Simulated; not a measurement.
# Ga2MnCo, PBE: a self-consistent calculation at fixed positions

Program: an electronic-structure code (development build), plane waves with its own PAW datasets. The cell is strained, with displaced atoms. It was generated, and needn't be a real material.

## Input

Lengths are in Å, energies in eV and positions fractional. Keys for the starting density, mixing and convergence are left out.

```yaml
crystal:
  lattice:
    - [-0.064373, 3.021411, 3.02715]
    - [2.866792, 0.061005, 2.901772]
    - [2.936839, 2.96608, -0.009042]
  atoms:
    - { symbol: Ga, position: [0.290964, 0.252715, 0.260223] }
    - { symbol: Ga, position: [0.751956, 0.724948, 0.768557] }
    - { symbol: Mn, position: [0.499728, 0.530875, 0.47431], spin: 4.5, spin_axis: [0.52771, 0.80649, 0.26662] }
    - { symbol: Co, position: [0.987023, 0.976498, 0.000593], spin: 3, spin_axis: [-0.81561, -0.40994, 0.40833] }
kpoints:
  mp_grid: { grid: [5, 5, 5], shift: [0.0, 0.5, 0.5] }
magnetization:
  noncollinear: true
  spin_orbit: false
scf:
  occupations: { method: fermi_dirac, width: 0.1449 }
hamiltonian:
  pseudopotentials: { kind: paw }
  xc: pbe
basis:
  ecutwfc: 420
```

## Result

- Free energy: -16591.2130 eV per cell, -4147.8033 eV per atom (its zero depends on the PAW datasets)
- Energy extrapolated to zero smearing: -16591.0732 eV per cell
- Valence electrons: 58
- k-points at the start of the run: 63
- Spin: spinor wavefunctions
- Total spin moment of the cell: about (1.5, 2.3, 0.8) μB

Electrons near each atom are the smooth valence density's integral over a sphere (radii in Å: Ga 1.40, Mn 1.40, Co 1.39). The spheres may overlap, only waves up to 11 Å⁻¹ are summed, and the values aren't ionic charges. The spin moments are the program's own, under a smooth weight round each atom that overlaps its neighbours', so an atom can show some of a neighbour's spin and they needn't add up to the total.

| Atom | Electrons | Spin moment (x, y, z), μB |
|---|---|---|
| Ga 1 | 12.47 | 0.00, 0.00, 0.00 |
| Ga 2 | 12.45 | 0.00, 0.00, 0.00 |
| Mn 3 | 14.71 | 1.25, 1.96, 0.68 |
| Co 4 | 16.90 | 0.14, 0.23, 0.08 |

Long-wave Fourier components of the smooth valence density, as its integral over the cell times exp(-iG·r), in electrons:

| h k l | d, Å | Re | Im |
|---|---|---|---|
| 1 0 0 | 3.506 | -0.21 | 1.42 |
| 0 0 1 | 3.421 | 2.89 | -1.93 |
| 1 1 1 | 3.405 | 5.40 | 2.82 |
| 0 1 0 | 3.314 | 0.63 | 4.01 |
| 1 1 0 | 2.965 | 4.78 | 2.02 |
| 1 0 1 | 2.962 | 5.22 | 6.74 |
| 0 1 1 | 2.932 | 4.72 | 1.83 |
| 2 1 1 | 2.138 | 30.9 | -1.15 |
| 1 0 -1 | 2.134 | 32.3 | -1.05 |
| 1 1 2 | 2.087 | 31.0 | -0.24 |
| 1 -1 0 | 2.080 | 31.4 | -2.04 |
| 0 1 -1 | 2.055 | 30.7 | 1.05 |
| 1 2 1 | 2.039 | 29.9 | 0.70 |
| 2 1 0 | 1.828 | 5.80 | 3.17 |

This state isn't known to be the ground state.
